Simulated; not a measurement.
# Se2Be2Hf2, PBE: a self-consistent calculation at fixed positions

Program: an electronic-structure code (development build), plane waves with its own PAW datasets. The cell is a known structure type with other elements put in, at an estimated volume. It was generated, and needn't be a real material.

## Input

Lengths are in Å, energies in eV and positions fractional. Keys for the starting density, mixing and convergence are left out.

```yaml
crystal:
  lattice:
    - [3.505841, 0.0, 0.0]
    - [0.0, 3.505841, 0.0]
    - [0.0, 0.0, 7.790757]
  atoms:
    - { symbol: Se, position: [0.0, 0.5, 0.618] }
    - { symbol: Se, position: [0.5, 0.0, 0.382] }
    - { symbol: Be, position: [0.0, 0.0, 0.0] }
    - { symbol: Be, position: [0.5, 0.5, 0.0] }
    - { symbol: Hf, position: [0.0, 0.5, 0.267] }
    - { symbol: Hf, position: [0.5, 0.0, 0.733] }
kpoints:
  mp_grid: { grid: [5, 5, 3], shift: [0.0, 0.0, 0.5] }
magnetization:
  spin_polarized: false
scf:
  occupations: { method: fermi_dirac, width: 0.0112 }
  lower_state_search: "off"
hamiltonian:
  pseudopotentials: { kind: paw }
  xc: pbe
basis:
  ecutwfc: 420
```

## Result

- Free energy: -42568.0435 eV per cell, -7094.6739 eV per atom (its zero depends on the PAW datasets)
- Energy extrapolated to zero smearing: -42568.0424 eV per cell
- Valence electrons: 88
- k-points at the start of the run: 12
- Spin: not polarised

Electrons near each atom are the smooth valence density's integral over a sphere (radii in Å: Se 1.40, Be 1.31, Hf 1.40). The spheres may overlap, only waves up to 11 Å⁻¹ are summed, and the values aren't ionic charges.

| Atom | Electrons |
|---|---|
| Se 1 | 15.43 |
| Se 2 | 15.43 |
| Be 3 | 1.79 |
| Be 4 | 1.79 |
| Hf 5 | 24.17 |
| Hf 6 | 24.17 |

Long-wave Fourier components of the smooth valence density, as its integral over the cell times exp(-iG·r), in electrons:

| h k l | d, Å | Re | Im |
|---|---|---|---|
| 0 0 1 | 7.791 | -23.8 | 0.00 |
| 0 0 2 | 3.895 | -35.1 | 0.00 |
| 0 1 1 | 3.197 | 0.00 | 20.7 |
| 0 1 -1 | 3.197 | 0.00 | -20.7 |
| 1 0 1 | 3.197 | 0.00 | -20.7 |
| 1 0 -1 | 3.197 | 0.00 | 20.7 |
| 0 1 2 | 2.606 | 0.00 | 12.9 |
| 0 1 -2 | 2.606 | 0.00 | -12.9 |
| 1 0 2 | 2.606 | 0.00 | -12.9 |
| 1 0 -2 | 2.606 | 0.00 | 12.9 |
| 0 0 3 | 2.597 | 22.5 | 0.00 |
| 1 1 0 | 2.479 | -48.5 | 0.00 |
| 1 -1 0 | 2.479 | -48.5 | 0.00 |
| 1 1 1 | 2.362 | 17.0 | 0.00 |

This state isn't known to be the ground state.
